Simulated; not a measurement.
# Bi2Cd2I2S4, r2SCAN: a self-consistent calculation at fixed positions

Program: an electronic-structure code (development build), plane waves with its own PAW datasets. The cell is a known structure type with other elements put in, then strained and with its atoms displaced. It was generated, and needn't be a real material.

## Input

Lengths are in Å, energies in eV and positions fractional. Keys for the starting density, mixing and convergence are left out.

```yaml
crystal:
  lattice:
    - [-0.038561, 4.177592, 0.003211]
    - [6.603333, -2.151619, 0.081414]
    - [0.027031, -0.009248, -9.944324]
  atoms:
    - { symbol: Bi, position: [0.282681, 0.601064, 0.308005] }
    - { symbol: Bi, position: [0.687156, 0.43628, 0.662168] }
    - { symbol: Cd, position: [0.071725, 0.040528, 0.530006] }
    - { symbol: Cd, position: [0.962938, 0.004771, 0.016815] }
    - { symbol: I, position: [0.405732, 0.681234, 0.913326] }
    - { symbol: I, position: [0.558799, 0.244465, 0.091588] }
    - { symbol: S, position: [0.926239, 0.832113, 0.288273] }
    - { symbol: S, position: [0.110085, 0.14521, 0.741582] }
    - { symbol: S, position: [0.282362, 0.703697, 0.552786] }
    - { symbol: S, position: [0.645435, 0.265966, 0.440142] }
kpoints:
  mp_grid: { grid: [5, 3, 2], shift: [0.0, 0.5, 0.5] }
magnetization:
  spin_polarized: false
scf:
  occupations: { method: fermi_dirac, width: 0.0953 }
  lower_state_search: "off"
hamiltonian:
  pseudopotentials: { kind: paw }
  xc: r2scan
basis:
  ecutwfc: 500
```

## Result

- Free energy: -60041.9432 eV per cell, -6004.1943 eV per atom (its zero depends on the PAW datasets)
- Energy extrapolated to zero smearing: -60041.9431 eV per cell
- Valence electrons: 128
- k-points at the start of the run: 15
- Spin: not polarised

Electrons near each atom are the smooth valence density's integral over a sphere (radii in Å: Bi 1.40, Cd 1.40, I 1.40, S 1.32). The spheres may overlap, only waves up to 11 Å⁻¹ are summed, and the values aren't ionic charges.

| Atom | Electrons |
|---|---|
| Bi 1 | 12.72 |
| Bi 2 | 12.66 |
| Cd 3 | 18.85 |
| Cd 4 | 18.64 |
| I 5 | 15.12 |
| I 6 | 15.19 |
| S 7 | 5.34 |
| S 8 | 5.42 |
| S 9 | 5.32 |
| S 10 | 5.36 |

Long-wave Fourier components of the smooth valence density, as its integral over the cell times exp(-iG·r), in electrons:

| h k l | d, Å | Re | Im |
|---|---|---|---|
| 0 0 1 | 9.944 | 3.15 | -0.01 |
| 0 1 0 | 6.583 | 11.6 | -3.72 |
| 0 1 -1 | 5.515 | 4.87 | 4.22 |
| 0 1 1 | 5.465 | 7.46 | 0.18 |
| 0 0 2 | 4.972 | 29.1 | -10.8 |
| 1 -1 0 | 4.003 | 20.1 | -1.19 |
| 0 1 -2 | 3.987 | 59.3 | 3.63 |
| 1 0 0 | 3.960 | 4.72 | -7.61 |
| 0 1 2 | 3.949 | 4.75 | -16.3 |
| 1 -1 1 | 3.715 | 1.18 | 17.6 |
| 1 -1 -1 | 3.712 | -0.58 | 3.74 |
| 1 0 -1 | 3.685 | -9.34 | 6.18 |
| 1 0 1 | 3.673 | -14.8 | 7.78 |
| 0 0 3 | 3.315 | 14.8 | 7.01 |

This state isn't known to be the ground state.
